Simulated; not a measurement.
# S4K2Fe2, PBE0: a self-consistent calculation at fixed positions

Program: an electronic-structure code (development build), plane waves with its own PAW datasets. The cell is a known structure type with other elements put in, at an estimated volume. It was generated, and needn't be a real material.

## Input

Lengths are in Å, energies in eV and positions fractional. Keys for the starting density, mixing and convergence are left out.

```yaml
crystal:
  lattice:
    - [0.0, 0.0, 5.855317]
    - [6.776987, 0.0, 0.0]
    - [3.388493, 5.871581, -2.927658]
  atoms:
    - { symbol: S, position: [0.865, 0.085, 0.23] }
    - { symbol: S, position: [0.635, 0.915, 0.77] }
    - { symbol: S, position: [0.135, 0.315, 0.77] }
    - { symbol: S, position: [0.365, 0.685, 0.23] }
    - { symbol: K, position: [0.28, 0.72, 0.56] }
    - { symbol: K, position: [0.72, 0.28, 0.44] }
    - { symbol: Fe, position: [0.0, 0.0, 0.0] }
    - { symbol: Fe, position: [0.5, 0.0, 0.0] }
kpoints:
  mp_grid: { grid: [2, 2, 2], shift: [0, 0, 0] }
magnetization:
  spin_polarized: false
scf:
  occupations: { method: fermi_dirac }
hamiltonian:
  pseudopotentials: { kind: paw }
  xc: pbe0
basis:
  ecutwfc: 420
```

## Result

The hybrid ran on the mesh above. Its free energy and density were then corrected to a 4×3×3 mesh, by adding the change that a PBE run showed between the two meshes.

- Free energy: -15645.9006 eV per cell, -1955.7376 eV per atom (its zero depends on the PAW datasets)
- Valence electrons: 74
- k-points at the start of the run: 5
- Spin: not polarised

Electrons near each atom are the smooth valence density's integral over a sphere (radii in Å: S 1.32, K 1.40, Fe 1.40). The spheres may overlap, only waves up to 11 Å⁻¹ are summed, and the values aren't ionic charges.

| Atom | Electrons |
|---|---|
| S 1 | 5.26 |
| S 2 | 5.26 |
| S 3 | 5.26 |
| S 4 | 5.26 |
| K 5 | 7.96 |
| K 6 | 7.96 |
| Fe 7 | 15.36 |
| Fe 8 | 15.32 |

Long-wave Fourier components of the smooth valence density, as the integral over the cell of the density times exp(-iG·r), in electrons:

| h k l | d, Å | Re | Im |
|---|---|---|---|
| 0 0 1 | 5.872 | 17.5 | 0.00 |
| 0 1 0 | 5.870 | 30.5 | 0.00 |
| 0 1 1 | 5.870 | 30.5 | 0.00 |
| 1 0 0 | 5.240 | -2.63 | 0.00 |
| 1 0 -1 | 5.240 | -2.63 | 0.00 |
| 1 -1 -1 | 4.431 | 13.2 | 0.00 |
| 1 1 0 | 4.431 | 13.2 | 0.00 |
| 1 1 1 | 3.537 | -10.7 | -12.7 |
| 1 -1 -2 | 3.537 | -10.7 | -12.7 |
| 1 1 -1 | 3.537 | -10.7 | 12.7 |
| 1 -1 0 | 3.537 | -10.7 | 12.7 |
| 0 1 2 | 3.390 | 27.6 | 0.00 |
| 0 1 -1 | 3.390 | 27.6 | 0.00 |
| 0 2 1 | 3.389 | 25.3 | 0.00 |

This state isn't known to be the ground state. Spin polarisation was switched off, and a magnetic state may lie much lower.
